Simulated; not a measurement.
# H2Sn2Ga2Ca2, PBE: a self-consistent calculation at fixed positions

Program: an electronic-structure code (development build), plane waves with its own PAW datasets. The cell is strained, with displaced atoms. It was generated, and needn't be a real material.

## Input

Lengths are in Å, energies in eV and positions fractional. Keys for the starting density, mixing and convergence are left out.

```yaml
crystal:
  lattice:
    - [6.621079, 3.82629, -0.00572]
    - [-2.196714, 3.808428, 0.002076]
    - [-0.004416, 0.000166, 4.979598]
  atoms:
    - { symbol: H, position: [0.345312, 0.988643, 0.958187] }
    - { symbol: H, position: [0.84961, 0.508332, 0.977575] }
    - { symbol: Sn, position: [0.167552, 0.513655, 0.431922] }
    - { symbol: Sn, position: [0.669265, 0.986809, 0.453885] }
    - { symbol: Ga, position: [0.35044, 0.994153, 0.622344] }
    - { symbol: Ga, position: [0.841374, 0.501589, 0.631921] }
    - { symbol: Ca, position: [0.997561, 0.009239, 0.015753] }
    - { symbol: Ca, position: [0.509685, 0.522389, 0.998097] }
kpoints:
  mp_grid: { grid: [3, 4, 4], shift: [0.0, 0.0, 0.0] }
magnetization:
  spin_polarized: false
scf:
  occupations: { method: fermi_dirac }
  lower_state_search: "off"
hamiltonian:
  pseudopotentials: { kind: paw }
  xc: pbe
basis:
  ecutwfc: 420
```

## Result

- Free energy: -23282.6875 eV per cell, -2910.3359 eV per atom (its zero depends on the PAW datasets)
- Energy extrapolated to zero smearing: -23282.6793 eV per cell
- Valence electrons: 76
- k-points at the start of the run: 26
- Spin: not polarised

Electrons near each atom are the smooth valence density's integral over a sphere (radii in Å: H 0.66, Sn 1.40, Ga 1.40, Ca 1.40). The spheres may overlap, only waves up to 11 Å⁻¹ are summed, and the values aren't ionic charges.

| Atom | Electrons |
|---|---|
| H 1 | 0.66 |
| H 2 | 0.65 |
| Sn 3 | 12.33 |
| Sn 4 | 12.39 |
| Ga 5 | 12.21 |
| Ga 6 | 12.18 |
| Ca 7 | 8.38 |
| Ca 8 | 8.39 |

Long-wave Fourier components of the smooth valence density, as its integral over the cell times exp(-iG·r), in electrons:

| h k l | d, Å | Re | Im |
|---|---|---|---|
| 1 0 0 | 7.647 | -0.41 | 1.11 |
| 0 0 1 | 4.980 | -19.5 | 7.80 |
| 0 1 0 | 4.396 | 0.05 | 3.00 |
| 1 0 -1 | 4.176 | 2.43 | 1.83 |
| 1 0 1 | 4.170 | -0.89 | -1.44 |
| 2 0 0 | 3.824 | -4.90 | 3.15 |
| 1 1 0 | 3.813 | -8.79 | -2.81 |
| 1 -1 0 | 3.810 | -9.19 | 0.14 |
| 0 1 1 | 3.297 | -0.70 | -0.97 |
| 0 1 -1 | 3.294 | -0.99 | -1.23 |
| 2 0 -1 | 3.035 | 40.6 | 4.26 |
| 2 0 1 | 3.030 | 5.76 | -0.21 |
| 1 -1 -1 | 3.028 | 9.26 | 2.04 |
| 1 1 1 | 3.027 | 41.0 | -10.3 |

This state isn't known to be the ground state.
